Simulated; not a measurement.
# Au2N2As4, BLYP: a self-consistent calculation at fixed positions

Program: an electronic-structure code (development build), plane waves with its own PAW datasets. The cell is a known structure type with other elements put in, at an estimated volume. It was generated, and needn't be a real material.

## Input

Lengths are in Å, energies in eV and positions fractional. Keys for the starting density, mixing and convergence are left out.

```yaml
crystal:
  lattice:
    - [3.471678, 0.0, 0.0]
    - [1.735839, -8.704385, 0.0]
    - [0.0, 0.0, -4.803557]
  atoms:
    - { symbol: Au, position: [0.041, 0.918, 0.75] }
    - { symbol: Au, position: [0.959, 0.082, 0.25] }
    - { symbol: "N", position: [0.8, 0.4, 0.75] }
    - { symbol: "N", position: [0.2, 0.6, 0.25] }
    - { symbol: As, position: [0.215, 0.57, 0.75] }
    - { symbol: As, position: [0.785, 0.43, 0.25] }
    - { symbol: As, position: [0.401, 0.198, 0.75] }
    - { symbol: As, position: [0.599, 0.802, 0.25] }
kpoints:
  mp_grid: { grid: [5, 2, 4], shift: [0.5, 0.5, 0.0] }
magnetization:
  spin_polarized: false
scf:
  occupations: { method: fermi_dirac }
  lower_state_search: "off"
hamiltonian:
  pseudopotentials: { kind: paw }
  xc: blyp
basis:
  ecutwfc: 420
```

## Result

- Free energy: -46582.7472 eV per cell, -5822.8434 eV per atom (its zero depends on the PAW datasets)
- Energy extrapolated to zero smearing: -46582.6787 eV per cell
- Valence electrons: 108
- k-points at the start of the run: 15
- Spin: not polarised

Electrons near each atom are the smooth valence density's integral over a sphere (radii in Å: Au 1.40, N 1.02, As 1.40). The spheres may overlap, only waves up to 11 Å⁻¹ are summed, and the values aren't ionic charges.

| Atom | Electrons |
|---|---|
| Au 1 | 17.72 |
| Au 2 | 17.72 |
| N 3 | 4.56 |
| N 4 | 4.56 |
| As 5 | 13.69 |
| As 6 | 13.69 |
| As 7 | 13.61 |
| As 8 | 13.61 |

Long-wave Fourier components of the smooth valence density, as the integral over the cell of the density times exp(-iG·r), in electrons:

| h k l | d, Å | Re | Im |
|---|---|---|---|
| 0 1 0 | 8.704 | 6.91 | 0.00 |
| 0 2 0 | 4.352 | 14.0 | 0.00 |
| 0 1 1 | 4.206 | 2.72 | 0.00 |
| 0 1 -1 | 4.206 | -2.72 | 0.00 |
| 1 0 0 | 3.405 | 14.5 | 0.00 |
| 1 1 0 | 3.405 | 14.5 | 0.00 |
| 0 2 1 | 3.225 | 0.62 | 0.00 |
| 0 2 -1 | 3.225 | -0.62 | 0.00 |
| 1 2 0 | 2.979 | 4.80 | 0.00 |
| 1 -1 0 | 2.979 | 4.79 | 0.00 |
| 0 3 0 | 2.901 | -18.4 | 0.00 |
| 1 0 1 | 2.778 | 29.0 | 0.00 |
| 1 0 -1 | 2.778 | -29.0 | 0.00 |
| 1 1 1 | 2.778 | -29.0 | 0.00 |

This state isn't known to be the ground state.
